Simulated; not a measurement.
# CaMnO3, a composed functional: a self-consistent calculation at fixed positions

Program: an electronic-structure code (development build), plane waves with its own PAW datasets. The cell is a known structure type with other elements put in, at an estimated volume. It was generated, and needn't be a real material.

## Input

Lengths are in Å, energies in eV and positions fractional. Keys for the starting density, mixing and convergence are left out.

```yaml
crystal:
  lattice:
    - [2.661657, 2.693785, 0.0]
    - [2.661657, -2.693785, 0.0]
    - [0.0, 0.0, -3.792183]
  atoms:
    - { symbol: Ca, position: [0.5, 0.5, 0.0] }
    - { symbol: Mn, position: [0.0, 0.0, 0.5], spin: 4.5 }
    - { symbol: O, position: [0.0, 0.0, 0.0] }
    - { symbol: O, position: [0.5, 0.0, 0.5] }
    - { symbol: O, position: [0.0, 0.5, 0.5] }
kpoints:
  mp_grid: { grid: [3, 3, 3], shift: [0, 0, 0] }
magnetization:
  spin_polarized: true
scf:
  occupations: { method: fermi_dirac }
hamiltonian:
  pseudopotentials: { kind: paw }
  xc:
    exchange: pbe
    correlation: pbe
    exx: { coeff: 0.145, omega: 0.306 }
basis:
  ecutwfc: 420
```

## Result

The hybrid ran on the mesh above. Its free energy and density were then corrected to a 5×5×5 mesh, by adding the change that a PBE run showed between the two meshes.

- Free energy: -7420.9549 eV per cell, -1484.1910 eV per atom (its zero depends on the PAW datasets)
- Valence electrons: 43
- k-points at the start of the run: 8
- Spin: collinear
- Total spin moment of the cell: about 3.1 μB

Electrons near each atom are the smooth valence density's integral over a sphere (radii in Å: Ca 1.40, Mn 1.40, O 0.95). The spheres may overlap, only waves up to 11 Å⁻¹ are summed, and the values aren't ionic charges. The spin moments are the program's own, from other spheres that don't overlap.

| Atom | Electrons | Spin moment, μB |
|---|---|---|
| Ca 1 | 8.36 | 0.00 |
| Mn 2 | 15.82 | 2.47 |
| O 3 | 5.74 | 0.10 |
| O 4 | 5.74 | 0.11 |
| O 5 | 5.74 | 0.11 |

Long-wave Fourier components of the smooth valence density, as the integral over the cell of the density times exp(-iG·r), in electrons:

| h k l | d, Å | Re | Im |
|---|---|---|---|
| 0 0 1 | 3.792 | -9.86 | 0.00 |
| 0 1 0 | 3.787 | 9.85 | 0.00 |
| 1 0 0 | 3.787 | 9.85 | 0.00 |
| 1 -1 0 | 2.694 | 10.3 | 0.00 |
| 0 1 1 | 2.679 | -10.3 | 0.00 |
| 0 1 -1 | 2.679 | -10.3 | 0.00 |
| 1 0 1 | 2.679 | -10.3 | 0.00 |
| 1 0 -1 | 2.679 | -10.3 | 0.00 |
| 1 1 0 | 2.662 | 10.2 | 0.00 |
| 1 -1 1 | 2.196 | 6.24 | 0.00 |
| 1 -1 -1 | 2.196 | 6.24 | 0.00 |
| 1 1 1 | 2.179 | 6.15 | 0.00 |
| 1 1 -1 | 2.179 | 6.15 | 0.00 |
| 0 0 2 | 1.896 | 18.7 | 0.00 |

This state isn't known to be the ground state. The atoms' spin moments are those before the correction to the finer mesh.
